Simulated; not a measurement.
# Ba2Pt2Ge6, r2SCAN: a self-consistent calculation at fixed positions

Program: an electronic-structure code (development build), plane waves with its own PAW datasets. The cell is a slab in vacuum. It was generated, and needn't be a real material.

## Input

Lengths are in Å, energies in eV and positions fractional. Keys for the starting density, mixing and convergence are left out.

```yaml
crystal:
  lattice:
    - [6.196341, 0.0, 0.0]
    - [-0.023813, 6.391962, 0.0]
    - [0.0, 0.0, 14.698792]
  atoms:
    - { symbol: Ba, position: [0.904692, 0.314279, 0.104488] }
    - { symbol: Ba, position: [0.615865, 0.771308, 0.282385] }
    - { symbol: Pt, position: [0.642862, 0.767355, 0.054781] }
    - { symbol: Pt, position: [0.345133, 0.198164, 0.223104] }
    - { symbol: Ge, position: [0.032498, 0.774601, 0.124132] }
    - { symbol: Ge, position: [0.714698, 0.240528, 0.322991] }
    - { symbol: Ge, position: [0.37688, 0.027199, 0.093491] }
    - { symbol: Ge, position: [0.996257, 0.496342, 0.297319] }
    - { symbol: Ge, position: [0.374512, 0.486693, 0.092824] }
    - { symbol: Ge, position: [0.047555, 0.996673, 0.284548] }
kpoints:
  mp_grid: { grid: [3, 3, 1], shift: [0.5, 0.5, 0.0] }
magnetization:
  spin_polarized: false
scf:
  occupations: { method: methfessel_paxton, width: 0.0176 }
  lower_state_search: "off"
hamiltonian:
  pseudopotentials: { kind: paw }
  xc: r2scan
basis:
  ecutwfc: 500
```

## Result

- Free energy: -62820.0909 eV per cell, -6282.0091 eV per atom (its zero depends on the PAW datasets)
- Energy extrapolated to zero smearing: -62820.0904 eV per cell
- Valence electrons: 140
- k-points at the start of the run: 5
- Spin: not polarised

Electrons near each atom are the smooth valence density's integral over a sphere (radii in Å: Ba 1.40, Pt 1.40, Ge 1.40). The spheres may overlap, only waves up to 11 Å⁻¹ are summed, and the values aren't ionic charges.

| Atom | Electrons |
|---|---|
| Ba 1 | 7.43 |
| Ba 2 | 7.43 |
| Pt 3 | 17.01 |
| Pt 4 | 17.20 |
| Ge 5 | 12.84 |
| Ge 6 | 12.90 |
| Ge 7 | 13.25 |
| Ge 8 | 12.84 |
| Ge 9 | 12.82 |
| Ge 10 | 12.94 |

Long-wave Fourier components of the smooth valence density, as its integral over the cell times exp(-iG·r), in electrons:

| h k l | d, Å | Re | Im |
|---|---|---|---|
| 0 0 1 | 14.699 | 44.7 | -102 |
| 0 0 2 | 7.349 | -28.4 | -34.4 |
| 0 1 0 | 6.392 | 7.46 | -2.10 |
| 1 0 0 | 6.196 | -1.85 | -3.05 |
| 0 1 1 | 5.862 | -8.90 | 10.4 |
| 0 1 -1 | 5.862 | 12.7 | 24.4 |
| 1 0 1 | 5.710 | -21.4 | -15.9 |
| 1 0 -1 | 5.710 | -10.8 | -3.07 |
| 0 0 3 | 4.900 | 16.9 | -13.1 |
| 0 1 2 | 4.823 | 9.04 | 20.8 |
| 0 1 -2 | 4.823 | -21.3 | 26.1 |
| 1 0 2 | 4.737 | -39.0 | 21.5 |
| 1 0 -2 | 4.737 | 1.74 | -8.40 |
| 1 -1 0 | 4.457 | 6.41 | -12.5 |

This state isn't known to be the ground state.
